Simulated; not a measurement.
# Au4Zn8Cu4, a composed functional: a self-consistent calculation at fixed positions

Program: an electronic-structure code (development build), plane waves with its own PAW datasets. The cell is a slab in vacuum. It was generated, and needn't be a real material.

## Input

Lengths are in Å, energies in eV and positions fractional. Keys for the starting density, mixing and convergence are left out.

```yaml
crystal:
  lattice:
    - [4.338394, 0.0, 0.0]
    - [2.134468, 3.760146, 0.0]
    - [0.0, 0.0, 30.01534795]
  atoms:
    - { symbol: Au, position: [0.147769, 0.122684, 0.31173261] }
    - { symbol: Au, position: [0.50149, 0.484902, 0.42152492] }
    - { symbol: Au, position: [0.758393, 0.809237, 0.54484081] }
    - { symbol: Au, position: [0.143497, 0.077472, 0.66042729] }
    - { symbol: Zn, position: [0.493107, 0.445698, 0.34628339] }
    - { symbol: Zn, position: [0.841751, 0.782768, 0.45345685] }
    - { symbol: Zn, position: [0.15401, 0.086891, 0.56900067] }
    - { symbol: Zn, position: [0.482793, 0.460868, 0.68984528] }
    - { symbol: Zn, position: [0.833447, 0.736795, 0.28318846] }
    - { symbol: Zn, position: [0.097273, 0.131727, 0.40212094] }
    - { symbol: Zn, position: [0.456865, 0.467772, 0.51473122] }
    - { symbol: Zn, position: [0.783669, 0.786876, 0.63414551] }
    - { symbol: Cu, position: [0.788841, 0.790535, 0.36613717] }
    - { symbol: Cu, position: [0.123208, 0.111393, 0.48503321] }
    - { symbol: Cu, position: [0.450075, 0.443951, 0.6093465] }
    - { symbol: Cu, position: [0.752225, 0.826215, 0.71681155] }
kpoints:
  mp_grid: { grid: [5, 5, 1], shift: [0.5, 0.0, 0.0] }
magnetization:
  spin_polarized: false
scf:
  occupations: { method: methfessel_paxton, width: 0.0277 }
  lower_state_search: "off"
hamiltonian:
  pseudopotentials: { kind: paw }
  xc:
    exchange: { pbe: { weight: 1.0, kappa: 0.743, mu: 0.2538 } }
    correlation: pbe
efield:
  axis: 3
  dipole_correction: true
basis:
  ecutwfc: 420
```

## Result

- Free energy: -106013.8699 eV per cell, -6625.8669 eV per atom (its zero depends on the PAW datasets)
- Energy extrapolated to zero smearing: -106013.8699 eV per cell
- Valence electrons: 248
- k-points at the start of the run: 13
- Spin: not polarised

Electrons near each atom are the smooth valence density's integral over a sphere (radii in Å: Au 1.40, Zn 1.40, Cu 1.40). The spheres may overlap, only waves up to 11 Å⁻¹ are summed, and the values aren't ionic charges.

| Atom | Electrons |
|---|---|
| Au 1 | 17.93 |
| Au 2 | 18.18 |
| Au 3 | 18.03 |
| Au 4 | 17.96 |
| Zn 5 | 11.66 |
| Zn 6 | 11.42 |
| Zn 7 | 11.49 |
| Zn 8 | 11.41 |
| Zn 9 | 11.18 |
| Zn 10 | 11.64 |
| Zn 11 | 11.35 |
| Zn 12 | 11.52 |
| Cu 13 | 18.63 |
| Cu 14 | 18.58 |
| Cu 15 | 18.51 |
| Cu 16 | 18.27 |

Long-wave Fourier components of the smooth valence density, as its integral over the cell times exp(-iG·r), in electrons:

| h k l | d, Å | Re | Im |
|---|---|---|---|
| 0 0 1 | 30.015 | -168 | 3.74 |
| 0 0 2 | 15.008 | 15.7 | 0.43 |
| 0 0 3 | 10.005 | 57.2 | -7.09 |
| 0 0 4 | 7.504 | -22.2 | 5.83 |
| 0 0 5 | 6.003 | -25.8 | 2.14 |
| 0 0 6 | 5.003 | 19.2 | -5.90 |
| 0 0 7 | 4.288 | 8.94 | 1.91 |
| 1 0 0 | 3.773 | 1.10 | 15.4 |
| 0 1 0 | 3.760 | 12.5 | 17.6 |
| 0 0 8 | 3.752 | -6.63 | 1.21 |
| 1 0 1 | 3.743 | -1.48 | -18.5 |
| 1 0 -1 | 3.743 | 3.49 | 12.6 |
| 1 1 0 | 3.743 | -7.86 | -4.36 |
| 0 1 1 | 3.731 | -10.5 | -2.94 |

This state isn't known to be the ground state.
